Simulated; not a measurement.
# Pb2In4O8, r2SCAN: a self-consistent calculation at fixed positions

Program: an electronic-structure code (development build), plane waves with its own PAW datasets. The cell is a known structure type with other elements put in, at an estimated volume, with no exact symmetry. It was generated, and needn't be a real material.

## Input

Lengths are in Å, energies in eV and positions fractional. Keys for the starting density, mixing and convergence are left out.

```yaml
crystal:
  lattice:
    - [3.043595, 0.0, 4.784092]
    - [0.0, 9.10583, 0.0]
    - [-2.627901, 0.0, 4.784092]
  atoms:
    - { symbol: Pb, position: [0.9401, 0.75, 0.0297] }
    - { symbol: Pb, position: [0.0598, 0.25, 0.9698] }
    - { symbol: In, position: [0.6547, 0.9454, 0.6402] }
    - { symbol: In, position: [0.3417, 0.0537, 0.2965] }
    - { symbol: In, position: [0.3425, 0.4456, 0.2966] }
    - { symbol: In, position: [0.656, 0.5538, 0.6385] }
    - { symbol: O, position: [0.6183, 0.9432, 0.0032] }
    - { symbol: O, position: [0.6196, 0.5554, 0.0022] }
    - { symbol: O, position: [0.9988, 0.0001, 0.3593] }
    - { symbol: O, position: [0.9995, 0.4988, 0.3591] }
    - { symbol: O, position: [0.3812, 0.0561, 0.6219] }
    - { symbol: O, position: [0.3892, 0.4425, 0.6146] }
    - { symbol: O, position: [0.3705, 0.2505, 0.1625] }
    - { symbol: O, position: [0.631, 0.7502, 0.5313] }
kpoints:
  mp_grid: { grid: [4, 2, 4], shift: [0.0, 0.0, 0.0] }
magnetization:
  spin_polarized: false
scf:
  occupations: { method: gaussian, width: 0.0382 }
  lower_state_search: "off"
hamiltonian:
  pseudopotentials: { kind: paw }
  xc: r2scan
basis:
  ecutwfc: 500
```

## Result

- Free energy: -50831.9066 eV per cell, -3630.8505 eV per atom (its zero depends on the PAW datasets)
- Energy extrapolated to zero smearing: -50831.9066 eV per cell
- Valence electrons: 128
- k-points at the start of the run: 20
- Spin: not polarised

Electrons near each atom are the smooth valence density's integral over a sphere (radii in Å: Pb 1.40, In 1.40, O 0.95). The spheres may overlap, only waves up to 11 Å⁻¹ are summed, and the values aren't ionic charges.

| Atom | Electrons |
|---|---|
| Pb 1 | 11.71 |
| Pb 2 | 11.71 |
| In 3 | 12.68 |
| In 4 | 12.65 |
| In 5 | 12.70 |
| In 6 | 12.69 |
| O 7 | 5.82 |
| O 8 | 5.82 |
| O 9 | 5.84 |
| O 10 | 5.85 |
| O 11 | 5.83 |
| O 12 | 5.84 |
| O 13 | 5.83 |
| O 14 | 5.83 |

Long-wave Fourier components of the smooth valence density, as its integral over the cell times exp(-iG·r), in electrons:

| h k l | d, Å | Re | Im |
|---|---|---|---|
| 0 1 0 | 9.106 | -0.02 | -0.08 |
| 1 0 0 | 4.971 | -15.8 | 0.14 |
| 0 0 1 | 4.785 | -4.77 | -8.69 |
| 1 0 1 | 4.784 | -4.39 | -8.66 |
| 0 2 0 | 4.553 | 26.9 | 0.42 |
| 1 1 0 | 4.363 | -30.7 | -0.30 |
| 1 -1 0 | 4.363 | 30.9 | -0.29 |
| 0 1 1 | 4.236 | -10.1 | -3.57 |
| 0 1 -1 | 4.236 | 10.5 | -3.98 |
| 1 1 1 | 4.235 | 10.2 | 3.93 |
| 1 -1 1 | 4.235 | -10.2 | -3.97 |
| 1 2 0 | 3.357 | -23.9 | -0.24 |
| 1 -2 0 | 3.357 | -23.7 | 0.37 |
| 0 2 1 | 3.299 | -29.5 | -2.05 |

This state isn't known to be the ground state.
